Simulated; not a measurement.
# Tl4ScLu3, HSE06: a self-consistent calculation at fixed positions

Program: an electronic-structure code (development build), plane waves with its own PAW datasets. The cell is a crystal's, with a point defect. It was generated, and needn't be a real material.

## Input

Lengths are in Å, energies in eV and positions fractional. Keys for the starting density, mixing and convergence are left out.

```yaml
crystal:
  lattice:
    - [-5.86515, -0.018368, 0.003654]
    - [-0.003654, 9.0e-05, 5.852814]
    - [2.949116, 5.922232, 2.924669]
  atoms:
    - { symbol: Tl, position: [0.768585, 0.203149, 0.507859] }
    - { symbol: Tl, position: [0.210474, 0.759284, 0.497861] }
    - { symbol: Tl, position: [0.008816, 0.521602, 0.991234] }
    - { symbol: Tl, position: [0.482716, 0.01938, 0.98285] }
    - { symbol: Sc, position: [0.041805, 0.979331, 0.015454] }
    - { symbol: Lu, position: [0.512449, 0.465966, 0.992356] }
    - { symbol: Lu, position: [0.7409, 0.742953, 0.495801] }
    - { symbol: Lu, position: [0.260114, 0.217206, 0.505702] }
kpoints:
  mp_grid: { grid: [2, 2, 2], shift: [0, 0, 0] }
magnetization:
  spin_polarized: false
scf:
  occupations: { method: gaussian, width: 0.0493 }
hamiltonian:
  pseudopotentials: { kind: paw }
  xc: hse06
basis:
  ecutwfc: 420
```

## Result

The hybrid ran on the mesh above. Its free energy and density were then corrected to a 4×4×3 mesh, by adding the change that a PBE run showed between the two meshes.

- Free energy: -92121.2897 eV per cell, -11515.1612 eV per atom (its zero depends on the PAW datasets)
- Valence electrons: 138
- k-points at the start of the run: 8
- Spin: not polarised

Electrons near each atom are the smooth valence density's integral over a sphere (radii in Å: Tl 1.40, Sc 1.40, Lu 1.40). The spheres may overlap, only waves up to 11 Å⁻¹ are summed, and the values aren't ionic charges.

| Atom | Electrons |
|---|---|
| Tl 1 | 11.59 |
| Tl 2 | 11.64 |
| Tl 3 | 11.56 |
| Tl 4 | 11.64 |
| Sc 5 | 9.46 |
| Lu 6 | 22.90 |
| Lu 7 | 22.92 |
| Lu 8 | 22.92 |

Long-wave Fourier components of the smooth valence density, as its integral over the cell times exp(-iG·r), in electrons:

| h k l | d, Å | Re | Im |
|---|---|---|---|
| 0 0 1 | 5.913 | -13.1 | 2.55 |
| 1 0 -1 | 5.267 | -14.7 | -0.16 |
| 0 1 1 | 5.246 | -17.1 | -5.19 |
| 0 1 0 | 5.245 | -5.16 | -2.42 |
| 1 0 0 | 5.241 | -11.8 | -2.08 |
| 1 1 0 | 4.146 | -12.3 | 2.05 |
| 1 -1 -1 | 4.140 | -14.0 | -6.02 |
| 1 1 -1 | 3.401 | 30.7 | 5.72 |
| 1 -1 -2 | 3.399 | 29.3 | -12.3 |
| 1 1 1 | 3.387 | 30.1 | 3.80 |
| 1 -1 0 | 3.385 | 29.7 | -14.2 |
| 1 0 -2 | 3.281 | -9.15 | 2.44 |
| 0 1 2 | 3.270 | -8.04 | -4.76 |
| 0 1 -1 | 3.269 | -18.4 | -2.69 |

This state isn't known to be the ground state.
